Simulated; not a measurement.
# Ba2Zn8As6, PBE: a self-consistent calculation at fixed positions

Program: an electronic-structure code (development build), plane waves with its own PAW datasets. The cell is disordered. It was generated, and needn't be a real material.

## Input

Lengths are in Å, energies in eV and positions fractional. Keys for the starting density, mixing and convergence are left out.

```yaml
crystal:
  lattice:
    - [6.47757, -0.796358, -0.086605]
    - [0.442378, 7.166596, 0.451985]
    - [-1.057845, 0.175731, 7.968208]
  atoms:
    - { symbol: Ba, position: [0.384029, 0.612418, 0.714041] }
    - { symbol: Ba, position: [0.861493, 0.92743, 0.992077] }
    - { symbol: Zn, position: [0.183786, 0.745341, 0.306387] }
    - { symbol: Zn, position: [0.48207, 0.258946, 0.171803] }
    - { symbol: Zn, position: [0.141115, 0.447332, 0.031191] }
    - { symbol: Zn, position: [0.736482, 0.365561, 0.947393] }
    - { symbol: Zn, position: [0.856915, 0.146307, 0.405875] }
    - { symbol: Zn, position: [0.471219, 0.677442, 0.117466] }
    - { symbol: Zn, position: [0.596406, 0.193256, 0.626062] }
    - { symbol: Zn, position: [0.352862, 0.172834, 0.864775] }
    - { symbol: As, position: [0.096463, 0.974078, 0.661774] }
    - { symbol: As, position: [0.917269, 0.681629, 0.525999] }
    - { symbol: As, position: [0.261329, 0.115104, 0.401179] }
    - { symbol: As, position: [0.596597, 0.486599, 0.40474] }
    - { symbol: As, position: [0.576629, 0.858883, 0.405398] }
    - { symbol: As, position: [0.989673, 0.307215, 0.726577] }
kpoints:
  mp_grid: { grid: [3, 3, 3], shift: [0.5, 0.0, 0.5] }
magnetization:
  spin_polarized: false
scf:
  occupations: { method: fermi_dirac }
  lower_state_search: "off"
hamiltonian:
  pseudopotentials: { kind: paw }
  xc: pbe
basis:
  ecutwfc: 420
```

## Result

- Free energy: -67587.7294 eV per cell, -4224.2331 eV per atom (its zero depends on the PAW datasets)
- Energy extrapolated to zero smearing: -67587.6031 eV per cell
- Valence electrons: 206
- k-points at the start of the run: 14
- Spin: not polarised

Electrons near each atom are the smooth valence density's integral over a sphere (radii in Å: Ba 1.40, Zn 1.40, As 1.40). The spheres may overlap, only waves up to 11 Å⁻¹ are summed, and the values aren't ionic charges.

| Atom | Electrons |
|---|---|
| Ba 1 | 7.45 |
| Ba 2 | 7.36 |
| Zn 3 | 11.13 |
| Zn 4 | 11.22 |
| Zn 5 | 11.09 |
| Zn 6 | 11.12 |
| Zn 7 | 11.11 |
| Zn 8 | 11.18 |
| Zn 9 | 11.21 |
| Zn 10 | 11.21 |
| As 11 | 14.13 |
| As 12 | 14.00 |
| As 13 | 13.94 |
| As 14 | 14.06 |
| As 15 | 14.01 |
| As 16 | 14.01 |

Long-wave Fourier components of the smooth valence density, as its integral over the cell times exp(-iG·r), in electrons:

| h k l | d, Å | Re | Im |
|---|---|---|---|
| 0 0 1 | 7.935 | -29.8 | -3.78 |
| 0 1 0 | 7.164 | 1.38 | -20.1 |
| 1 0 0 | 6.448 | -8.51 | -3.68 |
| 0 1 1 | 5.507 | -0.03 | -10.1 |
| 1 0 -1 | 5.394 | -4.98 | -38.4 |
| 0 1 -1 | 5.147 | -44.1 | -18.2 |
| 1 -1 0 | 4.919 | 4.25 | -14.0 |
| 1 0 1 | 4.688 | -7.57 | 16.9 |
| 1 1 0 | 4.676 | 12.3 | -7.08 |
| 1 -1 -1 | 4.506 | -8.80 | 18.6 |
| 1 1 -1 | 4.137 | -9.21 | 13.3 |
| 0 0 2 | 3.968 | 14.6 | 13.1 |
| 1 1 1 | 3.928 | 1.37 | 5.39 |
| 1 -1 1 | 3.917 | -0.97 | 13.5 |

This state isn't known to be the ground state.
